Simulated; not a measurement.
# KSe, PBE: a self-consistent calculation at fixed positions

Program: an electronic-structure code (development build), plane waves with its own PAW datasets. The cell is a known structure type with other elements put in, then strained and with its atoms displaced. It was generated, and needn't be a real material.

## Input

Lengths are in Å, energies in eV and positions fractional. Keys for the starting density, mixing and convergence are left out.

```yaml
crystal:
  lattice:
    - [0.005615, 3.186172, 3.216152]
    - [3.263921, -0.024493, 3.24626]
    - [3.286269, 3.238628, -0.046841]
  atoms:
    - { symbol: K, position: [0.016713, 0.996791, 0.000122] }
    - { symbol: Se, position: [0.507793, 0.497017, 0.496706] }
kpoints:
  mp_grid: { grid: [5, 5, 5], shift: [0.0, 0.5, 0.5] }
magnetization:
  spin_polarized: false
scf:
  occupations: { method: fermi_dirac }
  lower_state_search: "off"
hamiltonian:
  pseudopotentials: { kind: paw }
  xc: pbe
basis:
  ecutwfc: 420
```

## Result

- Free energy: -7007.7677 eV per cell, -3503.8838 eV per atom (its zero depends on the PAW datasets)
- Energy extrapolated to zero smearing: -7007.6874 eV per cell
- Valence electrons: 25
- k-points at the start of the run: 63
- Spin: not polarised

Electrons near each atom are the smooth valence density's integral over a sphere (radii in Å: K 1.40, Se 1.40). The spheres may overlap, only waves up to 11 Å⁻¹ are summed, and the values aren't ionic charges.

| Atom | Electrons |
|---|---|
| K 1 | 7.87 |
| Se 2 | 14.76 |

Long-wave Fourier components of the smooth valence density, as its integral over the cell times exp(-iG·r), in electrons:

| h k l | d, Å | Re | Im |
|---|---|---|---|
| 0 0 1 | 3.800 | -6.38 | -0.26 |
| 0 1 0 | 3.766 | -6.36 | -0.11 |
| 1 1 1 | 3.727 | -6.37 | -0.39 |
| 1 0 0 | 3.719 | -6.36 | -0.02 |
| 0 1 1 | 3.272 | 16.9 | 0.56 |
| 1 1 0 | 3.254 | 16.8 | -0.80 |
| 1 0 1 | 3.224 | 16.7 | -0.89 |
| 0 1 -1 | 2.318 | 12.7 | 0.06 |
| 1 0 -1 | 2.313 | 12.6 | -1.01 |
| 1 1 2 | 2.306 | 12.6 | -0.22 |
| 1 2 1 | 2.302 | 12.6 | -0.16 |
| 1 -1 0 | 2.287 | 12.4 | -1.06 |
| 2 1 1 | 2.264 | 12.3 | -1.20 |
| 0 1 2 | 1.981 | -4.75 | -0.41 |

This state isn't known to be the ground state.
